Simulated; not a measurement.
# CdCsCl2, a composed functional: a self-consistent calculation at fixed positions

Program: an electronic-structure code (development build), plane waves with its own PAW datasets. The cell is a known structure type with other elements put in, then strained and with its atoms displaced. It was generated, and needn't be a real material.

## Input

Lengths are in Å, energies in eV and positions fractional. Keys for the starting density, mixing and convergence are left out.

```yaml
crystal:
  lattice:
    - [5.186033, -0.044505, -0.090345]
    - [1.674629, 4.874498, 0.034777]
    - [1.623608, 1.263817, 4.703992]
  atoms:
    - { symbol: Cd, position: [0.475861, 0.521373, 0.512665] }
    - { symbol: Cs, position: [0.026288, 0.989133, 0.997353] }
    - { symbol: Cl, position: [0.287939, 0.321657, 0.292309] }
    - { symbol: Cl, position: [0.696505, 0.694827, 0.727275] }
kpoints:
  mp_grid: { grid: [2, 2, 2], shift: [0, 0, 0] }
magnetization:
  spin_polarized: false
scf:
  occupations: { method: fermi_dirac, width: 0.0185 }
hamiltonian:
  pseudopotentials: { kind: paw }
  xc:
    exchange: pbe
    correlation: pbe
    exx: { coeff: 0.247, omega: 0.332 }
basis:
  ecutwfc: 420
```

## Result

The hybrid ran on the mesh above. Its free energy and density were then corrected to a 4×4×4 mesh, by adding the change that a PBE run showed between the two meshes.

- Free energy: -16097.2513 eV per cell, -4024.3128 eV per atom (its zero depends on the PAW datasets)
- Valence electrons: 43
- k-points at the start of the run: 8
- Spin: not polarised

Electrons near each atom are the smooth valence density's integral over a sphere (radii in Å: Cd 1.40, Cs 1.40, Cl 1.28). The spheres may overlap, only waves up to 11 Å⁻¹ are summed, and the values aren't ionic charges.

| Atom | Electrons |
|---|---|
| Cd 1 | 18.83 |
| Cs 2 | 6.71 |
| Cl 3 | 6.30 |
| Cl 4 | 6.29 |

Long-wave Fourier components of the smooth valence density, as its integral over the cell times exp(-iG·r), in electrons:

| h k l | d, Å | Re | Im |
|---|---|---|---|
| 1 0 0 | 4.807 | -14.1 | -3.63 |
| 0 0 1 | 4.715 | -13.2 | 1.56 |
| 0 1 0 | 4.703 | -15.2 | 2.84 |
| 0 1 1 | 3.905 | 11.9 | -2.04 |
| 1 1 0 | 3.855 | 12.6 | -0.14 |
| 1 1 1 | 3.811 | -3.63 | 0.13 |
| 1 0 1 | 3.794 | 11.4 | 0.57 |
| 1 0 -1 | 3.056 | 23.5 | 3.38 |
| 1 -1 0 | 3.020 | 23.0 | 3.85 |
| 0 1 -1 | 2.951 | 22.9 | -0.52 |
| 1 -1 -1 | 2.592 | -11.0 | -5.14 |
| 1 1 -1 | 2.534 | -12.3 | -1.52 |
| 1 2 1 | 2.510 | 14.8 | -2.50 |
| 2 1 1 | 2.510 | 15.5 | 0.58 |

This state isn't known to be the ground state.
